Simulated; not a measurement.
# O8Nb2Nd2, r2SCAN: a self-consistent calculation at fixed positions

Program: an electronic-structure code (development build), plane waves with its own PAW datasets. The cell matches entry 1525402 of the Crystallography Open Database, at 1.026 times its volume per atom.

## Input

Lengths are in Å, energies in eV and positions fractional. Keys for the starting density, mixing and convergence are left out.

```yaml
crystal:
  lattice:
    - [-2.96846124, 5.69379944, 2.58851152]
    - [2.55392662, -5.69379944, 2.58851152]
    - [2.96846124, 5.69379944, -2.58851152]
  atoms:
    - { symbol: O, position: [0.0769, 0.2844, 0.2721] }
    - { symbol: O, position: [0.4877, 0.2156, 0.7925] }
    - { symbol: O, position: [0.9231, 0.7156, 0.7279] }
    - { symbol: O, position: [0.5123, 0.7844, 0.2075] }
    - { symbol: O, position: [0.6974, 0.6421, 0.3583] }
    - { symbol: O, position: [0.2162, 0.8579, 0.0553] }
    - { symbol: O, position: [0.3026, 0.3579, 0.6417] }
    - { symbol: O, position: [0.7838, 0.1421, 0.9447] }
    - { symbol: Nb, position: [0.3539, 0.25, 0.1039] }
    - { symbol: Nb, position: [0.6461, 0.75, 0.8961] }
    - { symbol: Nd, position: [0.8793, 0.25, 0.6293] }
    - { symbol: Nd, position: [0.1207, 0.75, 0.3707] }
kpoints:
  mp_grid: { grid: [4, 5, 4], shift: [0.5, 0.5, 0.0] }
magnetization:
  spin_polarized: false
scf:
  occupations: { method: fermi_dirac, width: 0.0659 }
  lower_state_search: standard
hamiltonian:
  pseudopotentials: { kind: paw }
  xc: r2scan
basis:
  ecutwfc: 500
```

## Result

- Free energy: -28379.8633 eV per cell, -2364.9886 eV per atom (its zero depends on the PAW datasets)
- Energy extrapolated to zero smearing: -28379.6189 eV per cell
- Valence electrons: 102
- k-points at the start of the run: 40
- Spin: not polarised

Electrons near each atom are the smooth valence density's integral over a sphere (radii in Å: O 0.95, Nb 1.40, Nd 1.40). The spheres may overlap, only waves up to 11 Å⁻¹ are summed, and the values aren't ionic charges.

| Atom | Electrons |
|---|---|
| O 1 | 5.76 |
| O 2 | 5.76 |
| O 3 | 5.76 |
| O 4 | 5.76 |
| O 5 | 5.77 |
| O 6 | 5.77 |
| O 7 | 5.77 |
| O 8 | 5.77 |
| Nb 9 | 12.08 |
| Nb 10 | 12.08 |
| Nd 11 | 11.42 |
| Nd 12 | 11.42 |

Long-wave Fourier components of the smooth valence density, as its integral over the cell times exp(-iG·r), in electrons:

| h k l | d, Å | Re | Im |
|---|---|---|---|
| 1 -1 1 | 5.694 | 5.61 | 0.00 |
| 0 0 1 | 4.956 | 6.31 | 0.00 |
| 1 -1 0 | 4.956 | 6.31 | 0.00 |
| 0 1 -1 | 4.713 | -0.31 | 0.00 |
| 1 0 0 | 4.713 | 0.31 | 0.00 |
| 2 -1 0 | 3.235 | -29.2 | 0.00 |
| 0 1 -2 | 3.235 | 29.2 | 0.00 |
| 2 -2 1 | 3.125 | -1.73 | 0.00 |
| 1 -1 2 | 3.125 | -1.73 | 0.00 |
| 2 -1 1 | 3.061 | -5.89 | 0.00 |
| 1 -2 2 | 3.061 | 5.89 | 0.00 |
| 1 0 1 | 3.061 | -26.1 | 0.00 |
| 1 -2 1 | 3.061 | 26.1 | 0.00 |
| 2 -2 2 | 2.847 | -2.73 | 0.00 |

This state isn't known to be the ground state.
